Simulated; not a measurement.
# Li3Al4O8, PBE: a self-consistent calculation at fixed positions

Program: an electronic-structure code (development build), plane waves with its own PAW datasets. The cell is a crystal's, with a point defect. It was generated, and needn't be a real material.

## Input

Lengths are in Å, energies in eV and positions fractional. Keys for the starting density, mixing and convergence are left out.

```yaml
crystal:
  lattice:
    - [5.110682, 0.00632, -0.029983]
    - [0.00632, 5.094081, 0.017345]
    - [-0.036746, 0.021257, 6.317714]
  atoms:
    - { symbol: Li, position: [0.776028, 0.796552, 0.010219] }
    - { symbol: Li, position: [0.713076, 0.317368, 0.256726] }
    - { symbol: Li, position: [0.189627, 0.213162, 0.49055] }
    - { symbol: Al, position: [0.192167, 0.201211, 0.992713] }
    - { symbol: Al, position: [0.332919, 0.706409, 0.234849] }
    - { symbol: Al, position: [0.818043, 0.811771, 0.489425] }
    - { symbol: Al, position: [0.701965, 0.328564, 0.756921] }
    - { symbol: O, position: [0.34419, 0.277478, 0.767583] }
    - { symbol: O, position: [0.192758, 0.830762, 0.999012] }
    - { symbol: O, position: [0.659538, 0.723865, 0.296952] }
    - { symbol: O, position: [0.791641, 0.138981, 0.527118] }
    - { symbol: O, position: [0.828534, 0.231121, 0.97013] }
    - { symbol: O, position: [0.698182, 0.650538, 0.719982] }
    - { symbol: O, position: [0.178817, 0.777414, 0.473123] }
    - { symbol: O, position: [0.274786, 0.34247, 0.231012] }
kpoints:
  mp_grid: { grid: [4, 4, 3], shift: [0.0, 0.0, 0.5] }
magnetization:
  spin_polarized: false
scf:
  occupations: { method: fermi_dirac }
  lower_state_search: "off"
hamiltonian:
  pseudopotentials: { kind: paw }
  xc: pbe
basis:
  ecutwfc: 420
```

## Result

- Free energy: -7319.2609 eV per cell, -487.9507 eV per atom (its zero depends on the PAW datasets)
- Energy extrapolated to zero smearing: -7319.1626 eV per cell
- Valence electrons: 69
- k-points at the start of the run: 26
- Spin: not polarised

Electrons near each atom are the smooth valence density's integral over a sphere (radii in Å: Li 1.40, Al 1.40, O 0.95). The spheres may overlap, only waves up to 11 Å⁻¹ are summed, and the values aren't ionic charges.

| Atom | Electrons |
|---|---|
| Li 1 | 3.21 |
| Li 2 | 3.30 |
| Li 3 | 3.61 |
| Al 4 | 4.32 |
| Al 5 | 4.41 |
| Al 6 | 5.43 |
| Al 7 | 5.30 |
| O 8 | 5.78 |
| O 9 | 5.71 |
| O 10 | 6.00 |
| O 11 | 5.86 |
| O 12 | 5.91 |
| O 13 | 5.82 |
| O 14 | 5.72 |
| O 15 | 5.83 |

Long-wave Fourier components of the smooth valence density, as its integral over the cell times exp(-iG·r), in electrons:

| h k l | d, Å | Re | Im |
|---|---|---|---|
| 0 0 1 | 6.317 | -1.27 | -1.51 |
| 1 0 0 | 5.110 | 0.38 | 2.40 |
| 0 1 0 | 5.094 | -0.12 | -1.66 |
| 1 0 -1 | 3.996 | 4.54 | -1.79 |
| 0 1 1 | 3.979 | 3.36 | -1.81 |
| 0 1 -1 | 3.952 | -4.67 | -3.65 |
| 1 0 1 | 3.951 | -2.63 | -2.04 |
| 1 1 0 | 3.612 | 4.02 | -0.63 |
| 1 -1 0 | 3.603 | 7.19 | 0.17 |
| 0 0 2 | 3.159 | 2.30 | 2.87 |
| 1 -1 -1 | 3.148 | -6.59 | -3.16 |
| 1 1 -1 | 3.141 | 0.32 | -1.99 |
| 1 1 1 | 3.131 | 1.39 | -2.03 |
| 1 -1 1 | 3.112 | 3.42 | -1.38 |

This state isn't known to be the ground state.
